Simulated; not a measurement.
# Si2CaCu2, PBE: a self-consistent calculation at fixed positions

Program: an electronic-structure code (development build), plane waves with its own PAW datasets. The cell is strained, with displaced atoms. It was generated, and needn't be a real material.

## Input

Lengths are in Å, energies in eV and positions fractional. Keys for the starting density, mixing and convergence are left out.

```yaml
crystal:
  lattice:
    - [-0.013166, 4.016063, -0.015414]
    - [4.037979, -0.013166, -0.038249]
    - [2.059744, 2.020526, -5.039466]
  atoms:
    - { symbol: Si, position: [0.407884, 0.417457, 0.211228] }
    - { symbol: Si, position: [0.601895, 0.626082, 0.793667] }
    - { symbol: Ca, position: [0.935088, 0.983057, 0.033924] }
    - { symbol: Cu, position: [0.73303, 0.235854, 0.507102] }
    - { symbol: Cu, position: [0.244411, 0.748754, 0.529606] }
kpoints:
  mp_grid: { grid: [5, 5, 4], shift: [0.5, 0.5, 0.0] }
magnetization:
  spin_polarized: false
scf:
  occupations: { method: fermi_dirac }
  lower_state_search: "off"
hamiltonian:
  pseudopotentials: { kind: paw }
  xc: pbe
basis:
  ecutwfc: 420
```

## Result

- Free energy: -16340.1535 eV per cell, -3268.0307 eV per atom (its zero depends on the PAW datasets)
- Energy extrapolated to zero smearing: -16340.1305 eV per cell
- Valence electrons: 56
- k-points at the start of the run: 51
- Spin: not polarised

Electrons near each atom are the smooth valence density's integral over a sphere (radii in Å: Si 1.40, Ca 1.40, Cu 1.40). The spheres may overlap, only waves up to 11 Å⁻¹ are summed, and the values aren't ionic charges.

| Atom | Electrons |
|---|---|
| Si 1 | 3.67 |
| Si 2 | 3.72 |
| Ca 3 | 8.61 |
| Cu 4 | 18.60 |
| Cu 5 | 18.59 |

Long-wave Fourier components of the smooth valence density, as its integral over the cell times exp(-iG·r), in electrons:

| h k l | d, Å | Re | Im |
|---|---|---|---|
| 0 0 1 | 5.012 | -24.9 | 2.25 |
| 0 1 1 | 3.770 | 0.23 | -0.02 |
| 1 0 1 | 3.738 | 7.14 | 1.29 |
| 0 1 0 | 3.721 | 5.05 | 1.17 |
| 1 0 0 | 3.718 | 2.00 | 2.66 |
| 1 -1 0 | 2.857 | -21.5 | 1.17 |
| 1 1 1 | 2.838 | -21.2 | 1.10 |
| 0 1 2 | 2.598 | 9.92 | -2.52 |
| 1 0 2 | 2.578 | 0.64 | 0.64 |
| 1 0 -1 | 2.559 | 3.34 | 2.64 |
| 0 1 -1 | 2.550 | 5.76 | 1.59 |
| 0 0 2 | 2.506 | 28.9 | -7.95 |
| 1 -1 -1 | 2.490 | 30.5 | 5.96 |
| 1 1 2 | 2.490 | 30.5 | -2.50 |

This state isn't known to be the ground state.
